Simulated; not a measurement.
# Co4Sc2Sn2, a composed functional: a self-consistent calculation at fixed positions

Program: an electronic-structure code (development build), plane waves with its own PAW datasets. The cell is disordered. It was generated, and needn't be a real material.

## Input

Lengths are in Å, energies in eV and positions fractional. Keys for the starting density, mixing and convergence are left out.

```yaml
crystal:
  lattice:
    - [5.202524, 0.187475, 0.477531]
    - [-0.227685, 4.897073, 0.299031]
    - [-1.142619, 0.293362, 5.19404]
  atoms:
    - { symbol: Co, position: [0.032815, 0.251027, 0.219736] }
    - { symbol: Co, position: [0.270459, 0.848283, 0.166455] }
    - { symbol: Co, position: [0.71622, 0.364272, 0.855719] }
    - { symbol: Co, position: [0.996715, 0.628506, 0.460317] }
    - { symbol: Sc, position: [0.553228, 0.3916, 0.336291] }
    - { symbol: Sc, position: [0.268121, 0.020059, 0.664891] }
    - { symbol: Sn, position: [0.258932, 0.490601, 0.875981] }
    - { symbol: Sn, position: [0.777576, 0.884926, 0.749592] }
kpoints:
  mp_grid: { grid: [4, 4, 4], shift: [0.5, 0.5, 0.5] }
magnetization:
  spin_polarized: false
scf:
  occupations: { method: fermi_dirac, width: 0.0759 }
  lower_state_search: "off"
hamiltonian:
  pseudopotentials: { kind: paw }
  xc: { exchange: { pbe: 0.34, b88: 0.66 }, correlation: pbe }
basis:
  ecutwfc: 420
```

## Result

- Free energy: -36875.7394 eV per cell, -4609.4674 eV per atom (its zero depends on the PAW datasets)
- Energy extrapolated to zero smearing: -36875.6368 eV per cell
- Valence electrons: 118
- k-points at the start of the run: 32
- Spin: not polarised

Electrons near each atom are the smooth valence density's integral over a sphere (radii in Å: Co 1.39, Sc 1.40, Sn 1.40). The spheres may overlap, only waves up to 11 Å⁻¹ are summed, and the values aren't ionic charges.

| Atom | Electrons |
|---|---|
| Co 1 | 16.77 |
| Co 2 | 16.66 |
| Co 3 | 16.82 |
| Co 4 | 16.82 |
| Sc 5 | 9.65 |
| Sc 6 | 9.95 |
| Sn 7 | 12.75 |
| Sn 8 | 12.50 |

Long-wave Fourier components of the smooth valence density, as the integral over the cell of the density times exp(-iG·r), in electrons:

| h k l | d, Å | Re | Im |
|---|---|---|---|
| 0 0 1 | 5.245 | 4.14 | -0.47 |
| 1 0 0 | 5.188 | 17.0 | -9.10 |
| 0 1 0 | 4.873 | -12.6 | -3.05 |
| 1 0 -1 | 3.938 | 9.76 | 7.30 |
| 0 1 1 | 3.815 | -2.35 | -10.6 |
| 1 1 0 | 3.571 | 9.67 | -6.80 |
| 1 -1 0 | 3.533 | -14.5 | -12.3 |
| 1 0 1 | 3.481 | -29.0 | -14.3 |
| 0 1 -1 | 3.367 | 2.16 | -10.1 |
| 1 -1 -1 | 3.200 | -5.43 | 6.73 |
| 1 1 1 | 2.961 | -0.73 | -16.2 |
| 1 1 -1 | 2.942 | 35.0 | -6.16 |
| 1 -1 1 | 2.720 | 0.68 | 19.7 |
| 0 0 2 | 2.623 | -21.6 | 9.51 |

This state isn't known to be the ground state. Spin polarisation was switched off, and a magnetic state may lie much lower.
